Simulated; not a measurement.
# Ca2Ni8Si2, a composed functional: a self-consistent calculation at fixed positions

Program: an electronic-structure code (development build), plane waves with its own PAW datasets. The cell is a known structure type with other elements put in, then strained and with its atoms displaced. It was generated, and needn't be a real material.

## Input

Lengths are in Å, energies in eV and positions fractional. Keys for the starting density, mixing and convergence are left out.

```yaml
crystal:
  lattice:
    - [2.664216, 4.687586, -0.088539]
    - [-2.69981, 4.708136, -0.081768]
    - [-0.009147, -0.132836, 7.146487]
  atoms:
    - { symbol: Ca, position: [0.006616, 0.008892, 0.522] }
    - { symbol: Ni, position: [0.482768, 0.505487, 0.20948] }
    - { symbol: Ni, position: [0.517601, 0.991738, 0.205498] }
    - { symbol: Ni, position: [0.003389, 0.492173, 0.216117] }
    - { symbol: Ni, position: [0.992075, 0.509138, 0.791941] }
    - { symbol: Ni, position: [0.495563, 0.00441, 0.791946] }
    - { symbol: Ni, position: [0.50264, 0.515209, 0.785033] }
    - { symbol: Ni, position: [0.30022, 0.341318, 0.506249] }
    - { symbol: Ni, position: [0.667382, 0.673715, 0.489291] }
    - { symbol: Ca, position: [0.997454, 0.002766, 0.018537] }
    - { symbol: Si, position: [0.338839, 0.328262, 0.996387] }
    - { symbol: Si, position: [0.664125, 0.678569, 0.988637] }
kpoints:
  mp_grid: { grid: [4, 4, 3], shift: [0.5, 0.0, 0.0] }
magnetization:
  spin_polarized: false
scf:
  occupations: { method: cold, width: 0.0474 }
  lower_state_search: "off"
hamiltonian:
  pseudopotentials: { kind: paw }
  xc: { exchange: pbe, correlation: vwn5 }
basis:
  ecutwfc: 420
```

## Result

- Free energy: -51943.7247 eV per cell, -4328.6437 eV per atom (its zero depends on the PAW datasets)
- Energy extrapolated to zero smearing: -51943.7239 eV per cell
- Valence electrons: 172
- k-points at the start of the run: 24
- Spin: not polarised

Electrons near each atom are the smooth valence density's integral over a sphere (radii in Å: Ca 1.40, Ni 1.38, Si 1.40). The spheres may overlap, only waves up to 11 Å⁻¹ are summed, and the values aren't ionic charges.

| Atom | Electrons |
|---|---|
| Ca 1 | 8.40 |
| Ni 2 | 17.90 |
| Ni 3 | 17.99 |
| Ni 4 | 17.91 |
| Ni 5 | 18.06 |
| Ni 6 | 18.09 |
| Ni 7 | 17.96 |
| Ni 8 | 17.49 |
| Ni 9 | 17.51 |
| Ca 10 | 8.59 |
| Si 11 | 4.56 |
| Si 12 | 4.71 |

Long-wave Fourier components of the smooth valence density, as its integral over the cell times exp(-iG·r), in electrons:

| h k l | d, Å | Re | Im |
|---|---|---|---|
| 0 0 1 | 7.143 | -2.35 | 0.03 |
| 1 1 0 | 4.695 | -38.3 | -1.69 |
| 0 1 0 | 4.673 | -35.0 | 2.85 |
| 1 0 0 | 4.642 | -32.1 | -1.17 |
| 1 1 -1 | 3.991 | 5.64 | 1.42 |
| 0 1 -1 | 3.939 | 7.33 | -0.19 |
| 1 0 -1 | 3.929 | 1.57 | 1.99 |
| 0 1 1 | 3.882 | 7.41 | 0.63 |
| 1 1 1 | 3.859 | 9.53 | 2.13 |
| 1 0 1 | 3.856 | 2.71 | 1.62 |
| 0 0 2 | 3.571 | -32.3 | -2.08 |
| 1 1 -2 | 2.894 | 13.2 | 3.71 |
| 0 1 -2 | 2.860 | 23.8 | 2.11 |
| 1 0 -2 | 2.859 | 24.5 | -0.39 |

This state isn't known to be the ground state.
